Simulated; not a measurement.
# Tl2Hg4O4, a composed functional: a self-consistent calculation at fixed positions

Program: an electronic-structure code (development build), plane waves with its own PAW datasets. The cell is a known structure type with other elements put in, at an estimated volume. It was generated, and needn't be a real material.

## Input

Lengths are in Å, energies in eV and positions fractional. Keys for the starting density, mixing and convergence are left out.

```yaml
crystal:
  lattice:
    - [0.0, 6.658398, 0.0]
    - [6.078594, 0.0, 0.0]
    - [3.039297, 3.329199, -4.931087]
  atoms:
    - { symbol: Tl, position: [0.359, 0.109, 0.782] }
    - { symbol: Tl, position: [0.641, 0.891, 0.218] }
    - { symbol: Hg, position: [0.5, 0.5, 0.0] }
    - { symbol: Hg, position: [0.0, 0.5, 0.0] }
    - { symbol: O, position: [0.834, 0.298, 0.404] }
    - { symbol: O, position: [0.262, 0.298, 0.404] }
    - { symbol: O, position: [0.166, 0.702, 0.596] }
    - { symbol: O, position: [0.738, 0.702, 0.596] }
    - { symbol: Hg, position: [0.0, 0.0, 0.5] }
    - { symbol: Hg, position: [0.0, 0.5, 0.5] }
kpoints:
  mp_grid: { grid: [3, 4, 4], shift: [0.5, 0.0, 0.5] }
magnetization:
  spin_polarized: false
scf:
  occupations: { method: gaussian, width: 0.069 }
  lower_state_search: "off"
hamiltonian:
  pseudopotentials: { kind: paw }
  xc: { exchange: { rpbe: 0.29, pbe: 0.71 }, correlation: vwn5 }
basis:
  ecutwfc: 420
```

## Result

- Free energy: -81036.0251 eV per cell, -8103.6025 eV per atom (its zero depends on the PAW datasets)
- Energy extrapolated to zero smearing: -81036.0228 eV per cell
- Valence electrons: 130
- k-points at the start of the run: 16
- Spin: not polarised

Electrons near each atom are the smooth valence density's integral over a sphere (radii in Å: Tl 1.40, Hg 1.40, O 0.95). The spheres may overlap, only waves up to 11 Å⁻¹ are summed, and the values aren't ionic charges.

| Atom | Electrons |
|---|---|
| Tl 1 | 11.18 |
| Tl 2 | 11.18 |
| Hg 3 | 18.82 |
| Hg 4 | 18.82 |
| O 5 | 5.69 |
| O 6 | 5.69 |
| O 7 | 5.69 |
| O 8 | 5.69 |
| Hg 9 | 18.85 |
| Hg 10 | 18.85 |

Long-wave Fourier components of the smooth valence density, as its integral over the cell times exp(-iG·r), in electrons:

| h k l | d, Å | Re | Im |
|---|---|---|---|
| 1 0 0 | 5.518 | 25.7 | 0.00 |
| 1 0 1 | 5.518 | -25.7 | 0.00 |
| 0 1 0 | 5.175 | -24.2 | 0.00 |
| 0 1 1 | 5.175 | -24.2 | 0.00 |
| 0 0 1 | 4.931 | -14.1 | 0.00 |
| 2 0 1 | 3.329 | 1.83 | 0.00 |
| 1 1 0 | 3.320 | -17.4 | 0.00 |
| 1 1 2 | 3.320 | 17.4 | 0.00 |
| 1 -1 1 | 3.320 | 17.4 | 0.00 |
| 1 -1 -1 | 3.320 | -17.4 | 0.00 |
| 0 2 1 | 3.039 | 32.0 | 0.00 |
| 1 0 2 | 2.948 | 39.2 | 0.00 |
| 1 0 -1 | 2.948 | -39.2 | 0.00 |
| 0 1 2 | 2.892 | -16.5 | 0.00 |

This state isn't known to be the ground state.
